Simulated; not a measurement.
# YbSb, PBE: a self-consistent calculation at fixed positions

Program: an electronic-structure code (development build), plane waves with its own PAW datasets. The cell is a known structure type with other elements put in, then strained and with its atoms displaced. It was generated, and needn't be a real material.

## Input

Lengths are in Å, energies in eV and positions fractional. Keys for the starting density, mixing and convergence are left out.

```yaml
crystal:
  lattice:
    - [-0.00886, 2.966761, 3.005166]
    - [3.022924, -0.02477, 3.021077]
    - [2.980853, 2.940601, 0.0173]
  atoms:
    - { symbol: Yb, position: [0.03965, 0.989002, 0.029644] }
    - { symbol: Sb, position: [0.574685, 0.472233, 0.490659] }
kpoints:
  mp_grid: { grid: [5, 5, 5], shift: [0.5, 0.0, 0.5] }
magnetization:
  spin_polarized: false
scf:
  occupations: { method: fermi_dirac }
  lower_state_search: "off"
hamiltonian:
  pseudopotentials: { kind: paw }
  xc: pbe
basis:
  ecutwfc: 420
```

## Result

- Free energy: -20280.9812 eV per cell, -10140.4906 eV per atom (its zero depends on the PAW datasets)
- Energy extrapolated to zero smearing: -20280.9105 eV per cell
- Valence electrons: 39
- k-points at the start of the run: 63
- Spin: not polarised

Electrons near each atom are the smooth valence density's integral over a sphere (radii in Å: Yb 1.40, Sb 1.40). The spheres may overlap, only waves up to 11 Å⁻¹ are summed, and the values aren't ionic charges.

| Atom | Electrons |
|---|---|
| Yb 1 | 22.11 |
| Sb 2 | 13.35 |

Long-wave Fourier components of the smooth valence density, as its integral over the cell times exp(-iG·r), in electrons:

| h k l | d, Å | Re | Im |
|---|---|---|---|
| 0 1 0 | 3.487 | 7.86 | -0.52 |
| 1 0 0 | 3.462 | 8.27 | 0.16 |
| 1 1 1 | 3.448 | 6.84 | -4.01 |
| 0 0 1 | 3.422 | 7.43 | -3.86 |
| 0 1 1 | 3.006 | 25.0 | 0.15 |
| 1 1 0 | 3.004 | 24.7 | -5.53 |
| 1 0 1 | 2.966 | 22.8 | -10.4 |
| 1 2 1 | 2.137 | 18.4 | -4.11 |
| 1 -1 0 | 2.129 | 17.0 | -7.71 |
| 1 0 -1 | 2.113 | 17.9 | -3.92 |
| 2 1 1 | 2.111 | 15.0 | -11.3 |
| 0 1 -1 | 2.110 | 18.3 | 3.89 |
| 1 1 2 | 2.093 | 16.6 | -7.62 |
| 0 2 1 | 1.824 | 5.96 | -2.55 |

This state isn't known to be the ground state.
